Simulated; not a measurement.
# W2SSe3, r2SCAN: a self-consistent calculation at fixed positions

Program: an electronic-structure code (development build), plane waves with its own PAW datasets. The cell is a crystal's, with a point defect. It was generated, and needn't be a real material.

## Input

Lengths are in Å, energies in eV and positions fractional. Keys for the starting density, mixing and convergence are left out.

```yaml
crystal:
  lattice:
    - [1.569008, 2.728742, -0.010947]
    - [-1.597489, 2.745186, 0.000722]
    - [-0.046003, -0.023271, 12.379945]
  atoms:
    - { symbol: W, position: [0.352764, 0.319596, 0.251129] }
    - { symbol: W, position: [0.641319, 0.682565, 0.750281] }
    - { symbol: S, position: [0.318839, 0.342178, 0.622557] }
    - { symbol: Se, position: [0.6646, 0.704012, 0.126497] }
    - { symbol: Se, position: [0.347247, 0.331533, 0.882264] }
    - { symbol: Se, position: [0.683232, 0.653558, 0.377821] }
kpoints:
  mp_grid: { grid: [7, 6, 2], shift: [0.0, 0.0, 0.0] }
magnetization:
  spin_polarized: false
scf:
  occupations: { method: fermi_dirac }
  lower_state_search: "off"
hamiltonian:
  pseudopotentials: { kind: paw }
  xc: r2scan
basis:
  ecutwfc: 500
```

## Result

- Free energy: -38137.6411 eV per cell, -6356.2735 eV per atom (its zero depends on the PAW datasets)
- Energy extrapolated to zero smearing: -38137.6409 eV per cell
- Valence electrons: 82
- k-points at the start of the run: 44
- Spin: not polarised

Electrons near each atom are the smooth valence density's integral over a sphere (radii in Å: W 1.40, S 1.32, Se 1.40). The spheres may overlap, only waves up to 11 Å⁻¹ are summed, and the values aren't ionic charges.

| Atom | Electrons |
|---|---|
| W 1 | 13.08 |
| W 2 | 12.78 |
| S 3 | 5.55 |
| Se 4 | 15.63 |
| Se 5 | 15.48 |
| Se 6 | 15.57 |

Long-wave Fourier components of the smooth valence density, as its integral over the cell times exp(-iG·r), in electrons:

| h k l | d, Å | Re | Im |
|---|---|---|---|
| 0 0 1 | 12.380 | 7.02 | -7.46 |
| 0 0 2 | 6.190 | -21.9 | 9.61 |
| 0 0 3 | 4.127 | -5.75 | -5.23 |
| 0 0 4 | 3.095 | -20.6 | 2.74 |
| 0 1 0 | 2.753 | -20.7 | 7.50 |
| 1 1 0 | 2.737 | -24.0 | -5.23 |
| 1 0 0 | 2.728 | -24.3 | 7.60 |
| 0 1 1 | 2.690 | 7.48 | -2.36 |
| 0 1 -1 | 2.685 | -8.88 | -6.38 |
| 1 1 -1 | 2.675 | 3.84 | 1.43 |
| 1 1 1 | 2.670 | -10.7 | 11.3 |
| 1 0 -1 | 2.669 | -13.7 | -7.10 |
| 1 0 1 | 2.660 | 5.12 | -3.36 |
| 0 1 2 | 2.520 | 12.4 | -7.17 |

This state isn't known to be the ground state.
